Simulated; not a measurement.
# Mg2Br4O8, r2SCAN: a self-consistent calculation at fixed positions

Program: an electronic-structure code (development build), plane waves with its own PAW datasets. The cell is a known structure type with other elements put in, then strained and with its atoms displaced. It was generated, and needn't be a real material.

## Input

Lengths are in Å, energies in eV and positions fractional. Keys for the starting density, mixing and convergence are left out.

```yaml
crystal:
  lattice:
    - [-0.005358, 6.675238, 0.003122]
    - [6.733913, -0.005358, -0.026711]
    - [3.385928, 3.33241, -5.402595]
  atoms:
    - { symbol: Mg, position: [0.002535, 0.971581, 0.997193] }
    - { symbol: Mg, position: [0.76408, 0.268719, 0.537745] }
    - { symbol: Br, position: [0.843973, 0.626517, 0.759537] }
    - { symbol: Br, position: [0.371651, 0.676, 0.279534] }
    - { symbol: Br, position: [0.340349, 0.601636, 0.799693] }
    - { symbol: Br, position: [0.355844, 0.100318, 0.262234] }
    - { symbol: O, position: [0.617553, 0.396197, 0.190173] }
    - { symbol: O, position: [0.131703, 0.344485, 0.776818] }
    - { symbol: O, position: [0.130663, 0.392418, 0.250709] }
    - { symbol: O, position: [0.176284, 0.882644, 0.716886] }
    - { symbol: O, position: [0.11361, 0.835122, 0.311998] }
    - { symbol: O, position: [0.631875, 0.378728, 0.769881] }
    - { symbol: O, position: [0.588838, 0.840019, 0.305211] }
    - { symbol: O, position: [0.668372, 0.884454, 0.735175] }
kpoints:
  mp_grid: { grid: [3, 3, 4], shift: [0.0, 0.0, 0.5] }
magnetization:
  spin_polarized: false
scf:
  occupations: { method: fermi_dirac, width: 0.0278 }
  lower_state_search: "off"
hamiltonian:
  pseudopotentials: { kind: paw }
  xc: r2scan
basis:
  ecutwfc: 500
```

## Result

- Free energy: -19546.6967 eV per cell, -1396.1926 eV per atom (its zero depends on the PAW datasets)
- Energy extrapolated to zero smearing: -19546.6796 eV per cell
- Valence electrons: 96
- k-points at the start of the run: 18
- Spin: not polarised

Electrons near each atom are the smooth valence density's integral over a sphere (radii in Å: Mg 1.40, Br 1.40, O 0.95). The spheres may overlap, only waves up to 11 Å⁻¹ are summed, and the values aren't ionic charges.

| Atom | Electrons |
|---|---|
| Mg 1 | 8.73 |
| Mg 2 | 8.95 |
| Br 3 | 5.76 |
| Br 4 | 6.04 |
| Br 5 | 5.70 |
| Br 6 | 5.79 |
| O 7 | 5.33 |
| O 8 | 5.40 |
| O 9 | 5.40 |
| O 10 | 5.42 |
| O 11 | 5.48 |
| O 12 | 5.49 |
| O 13 | 5.47 |
| O 14 | 5.44 |

Long-wave Fourier components of the smooth valence density, as its integral over the cell times exp(-iG·r), in electrons:

| h k l | d, Å | Re | Im |
|---|---|---|---|
| 0 1 1 | 5.732 | 1.96 | -2.16 |
| 0 1 0 | 5.691 | -0.43 | 2.77 |
| 1 0 0 | 5.678 | 1.49 | -0.84 |
| 1 0 1 | 5.673 | -4.68 | 1.25 |
| 0 0 1 | 5.391 | -1.22 | 2.96 |
| 1 -1 0 | 4.744 | -0.87 | -1.58 |
| 1 1 1 | 4.737 | -0.10 | 5.69 |
| 1 -1 -1 | 3.573 | 15.2 | -2.87 |
| 1 1 2 | 3.567 | 15.3 | -2.77 |
| 1 -1 1 | 3.550 | 16.1 | -0.38 |
| 1 1 0 | 3.550 | 14.5 | -3.29 |
| 0 2 1 | 3.367 | 14.0 | 0.38 |
| 2 0 1 | 3.338 | 13.9 | -11.8 |
| 0 1 2 | 3.181 | 2.58 | -8.16 |

This state isn't known to be the ground state.
